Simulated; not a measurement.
# Pd2InDy, PBE +U with spin-orbit coupling: a self-consistent calculation at fixed positions

Program: an electronic-structure code (development build), plane waves with its own PAW datasets. The cell is strained, with displaced atoms. It was generated, and needn't be a real material.

## Input

Lengths are in Å, energies in eV and positions fractional. Keys for the starting density, mixing and convergence are left out.

```yaml
crystal:
  lattice:
    - [-0.025578, 3.343172, 3.419657]
    - [3.270124, -0.011768, 3.405848]
    - [3.291447, 3.350685, -0.033091]
  atoms:
    - { symbol: Pd, position: [0.242151, 0.222405, 0.266729] }
    - { symbol: Pd, position: [0.761727, 0.73506, 0.740285] }
    - { symbol: In, position: [0.008994, 0.984986, 0.017138] }
    - { symbol: Dy, position: [0.507281, 0.513964, 0.526015] }
kpoints:
  mp_grid: { grid: [5, 5, 5], shift: [0.0, 0.5, 0.5] }
magnetization:
  noncollinear: true
  spin_orbit: true
scf:
  occupations: { method: fermi_dirac }
hamiltonian:
  pseudopotentials: { kind: paw_fr }
  xc: pbe
  hubbard:
    projectors: all-electron-ortho-atomic
    sites: [{ species: Pd, l: d, u: 7.82, j: 0.53 }]
basis:
  ecutwfc: 420
```

## Result

- Free energy: -30163.3362 eV per cell, -7540.8340 eV per atom (its zero depends on the PAW datasets)
- Energy extrapolated to zero smearing: -30163.0609 eV per cell
- Valence electrons: 69
- k-points at the start of the run: 63
- Spin: spinor wavefunctions, with every site's spin moment under 0.01 μB

Electrons near each atom are the smooth valence density's integral over a sphere (radii in Å: Pd 1.40, In 1.40, Dy 1.40). The spheres may overlap, only waves up to 11 Å⁻¹ are summed, and the values aren't ionic charges.

| Atom | Electrons |
|---|---|
| Pd 1 | 17.49 |
| Pd 2 | 17.50 |
| In 3 | 11.52 |
| Dy 4 | 17.95 |

Eigenvalues of the Hubbard occupation matrices (spin and orbital together):

- Pd 1 4d: 0.95 0.95 0.95 0.95 0.96 0.96 0.96 0.96 0.96 0.96
- Pd 2 4d: 0.95 0.95 0.95 0.95 0.96 0.96 0.96 0.96 0.97 0.97

Long-wave Fourier components of the smooth valence density, as its integral over the cell times exp(-iG·r), in electrons:

| h k l | d, Å | Re | Im |
|---|---|---|---|
| 0 0 1 | 3.900 | -7.79 | 1.47 |
| 1 0 0 | 3.889 | -3.90 | 0.14 |
| 0 1 0 | 3.867 | -4.49 | 2.30 |
| 1 1 1 | 3.850 | -5.47 | 3.62 |
| 1 1 0 | 3.429 | -3.54 | -4.64 |
| 1 0 1 | 3.353 | -4.08 | -3.30 |
| 0 1 1 | 3.293 | -3.89 | -6.26 |
| 0 1 -1 | 2.404 | 35.1 | 4.93 |
| 1 0 -1 | 2.392 | 35.1 | 1.72 |
| 2 1 1 | 2.390 | 34.6 | -2.62 |
| 1 2 1 | 2.359 | 33.5 | 0.56 |
| 1 -1 0 | 2.351 | 34.4 | -3.14 |
| 1 1 2 | 2.348 | 33.4 | -4.18 |
| 1 1 -1 | 2.067 | -1.27 | 0.88 |

A later search on this cell and these settings reached a lower state, so the state above isn't the ground state. An open f shell has many self-consistent states, and a run often ends in a higher one.
